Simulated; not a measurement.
# GePAu, PBE: a self-consistent calculation at fixed positions

Program: an electronic-structure code (development build), plane waves with its own PAW datasets. The cell is a known structure type with other elements put in, then strained and with its atoms displaced. It was generated, and needn't be a real material.

## Input

Lengths are in Å, energies in eV and positions fractional. Keys for the starting density, mixing and convergence are left out.

```yaml
crystal:
  lattice:
    - [-0.008256, 3.001038, 3.02593]
    - [2.99446, 0.014402, 3.003271]
    - [3.010737, 2.994656, -0.001875]
  atoms:
    - { symbol: Ge, position: [0.020477, 0.970997, 0.010767] }
    - { symbol: P, position: [0.492583, 0.511223, 0.486789] }
    - { symbol: Au, position: [0.263527, 0.25432, 0.243525] }
kpoints:
  mp_grid: { grid: [5, 5, 5], shift: [0.5, 0.5, 0.0] }
magnetization:
  spin_polarized: false
scf:
  occupations: { method: fermi_dirac }
  lower_state_search: "off"
hamiltonian:
  pseudopotentials: { kind: paw }
  xc: pbe
basis:
  ecutwfc: 420
```

## Result

- Free energy: -18199.1358 eV per cell, -6066.3786 eV per atom (its zero depends on the PAW datasets)
- Energy extrapolated to zero smearing: -18199.1252 eV per cell
- Valence electrons: 38
- k-points at the start of the run: 63
- Spin: not polarised

Electrons near each atom are the smooth valence density's integral over a sphere (radii in Å: Ge 1.40, P 1.39, Au 1.40). The spheres may overlap, only waves up to 11 Å⁻¹ are summed, and the values aren't ionic charges.

| Atom | Electrons |
|---|---|
| Ge 1 | 13.00 |
| P 2 | 4.46 |
| Au 3 | 18.16 |

Long-wave Fourier components of the smooth valence density, as its integral over the cell times exp(-iG·r), in electrons:

| h k l | d, Å | Re | Im |
|---|---|---|---|
| 1 0 0 | 3.483 | 6.92 | -14.5 |
| 0 0 1 | 3.473 | 8.62 | -14.0 |
| 1 1 1 | 3.471 | 9.03 | 12.8 |
| 0 1 0 | 3.449 | 7.56 | -11.0 |
| 1 1 0 | 3.015 | -0.24 | 1.78 |
| 0 1 1 | 3.007 | -0.36 | 0.96 |
| 1 0 1 | 2.991 | -0.47 | -1.13 |
| 1 0 -1 | 2.138 | 15.9 | -1.47 |
| 2 1 1 | 2.131 | 15.7 | -2.26 |
| 1 1 2 | 2.123 | 15.8 | -0.80 |
| 1 2 1 | 2.120 | 15.6 | 0.49 |
| 1 -1 0 | 2.117 | 15.4 | -2.72 |
| 0 1 -1 | 2.116 | 15.5 | 1.28 |
| 2 1 0 | 1.824 | 7.82 | 5.21 |

This state isn't known to be the ground state.
